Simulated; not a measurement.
# K4OBr2, LDA: a self-consistent calculation at fixed positions

Program: an electronic-structure code (development build), plane waves with its own PAW datasets. The cell is strained, with displaced atoms. It was generated, and needn't be a real material.

## Input

Lengths are in Å, energies in eV and positions fractional. Keys for the starting density, mixing and convergence are left out.

```yaml
crystal:
  lattice:
    - [-0.080525, 5.314188, -0.053346]
    - [5.132359, -0.080525, 0.078087]
    - [2.4005, 2.702512, -8.242013]
  atoms:
    - { symbol: K, position: [0.506369, 0.021405, 0.993387] }
    - { symbol: K, position: [0.961028, 0.515006, 0.003227] }
    - { symbol: K, position: [0.157169, 0.131799, 0.691663] }
    - { symbol: K, position: [0.843007, 0.814005, 0.320162] }
    - { symbol: O, position: [9.7e-05, 0.981952, 0.013211] }
    - { symbol: Br, position: [0.374956, 0.341839, 0.299472] }
    - { symbol: Br, position: [0.643943, 0.652532, 0.698965] }
kpoints:
  mp_grid: { grid: [4, 4, 2], shift: [0.5, 0.0, 0.5] }
magnetization:
  spin_polarized: false
scf:
  occupations: { method: fermi_dirac }
  lower_state_search: "off"
hamiltonian:
  pseudopotentials: { kind: paw }
  xc: lda
basis:
  ecutwfc: 420
```

## Result

- Free energy: -11935.6320 eV per cell, -1705.0903 eV per atom (its zero depends on the PAW datasets)
- Energy extrapolated to zero smearing: -11935.6314 eV per cell
- Valence electrons: 56
- k-points at the start of the run: 16
- Spin: not polarised

Electrons near each atom are the smooth valence density's integral over a sphere (radii in Å: K 1.40, O 0.95, Br 1.40). The spheres may overlap, only waves up to 11 Å⁻¹ are summed, and the values aren't ionic charges.

| Atom | Electrons |
|---|---|
| K 1 | 7.87 |
| K 2 | 7.91 |
| K 3 | 7.83 |
| K 4 | 7.85 |
| O 5 | 5.52 |
| Br 6 | 6.05 |
| Br 7 | 6.05 |

Long-wave Fourier components of the smooth valence density, as its integral over the cell times exp(-iG·r), in electrons:

| h k l | d, Å | Re | Im |
|---|---|---|---|
| 0 0 1 | 8.250 | 12.0 | -0.16 |
| 1 0 1 | 5.085 | 8.09 | 1.07 |
| 1 0 0 | 5.027 | 6.39 | 2.39 |
| 0 1 0 | 4.940 | 7.36 | 1.54 |
| 0 1 1 | 4.857 | 7.17 | 1.18 |
| 0 0 2 | 4.125 | 2.25 | -0.03 |
| 1 0 2 | 3.859 | 1.51 | 0.57 |
| 0 1 -1 | 3.808 | 1.52 | -1.96 |
| 1 0 -1 | 3.784 | 0.86 | 1.59 |
| 1 -1 0 | 3.747 | 13.5 | -5.82 |
| 0 1 2 | 3.696 | 1.24 | -0.71 |
| 1 1 1 | 3.635 | 13.0 | 1.41 |
| 1 -1 1 | 3.458 | -13.7 | -2.35 |
| 1 -1 -1 | 3.366 | -11.3 | -1.72 |

This state isn't known to be the ground state.
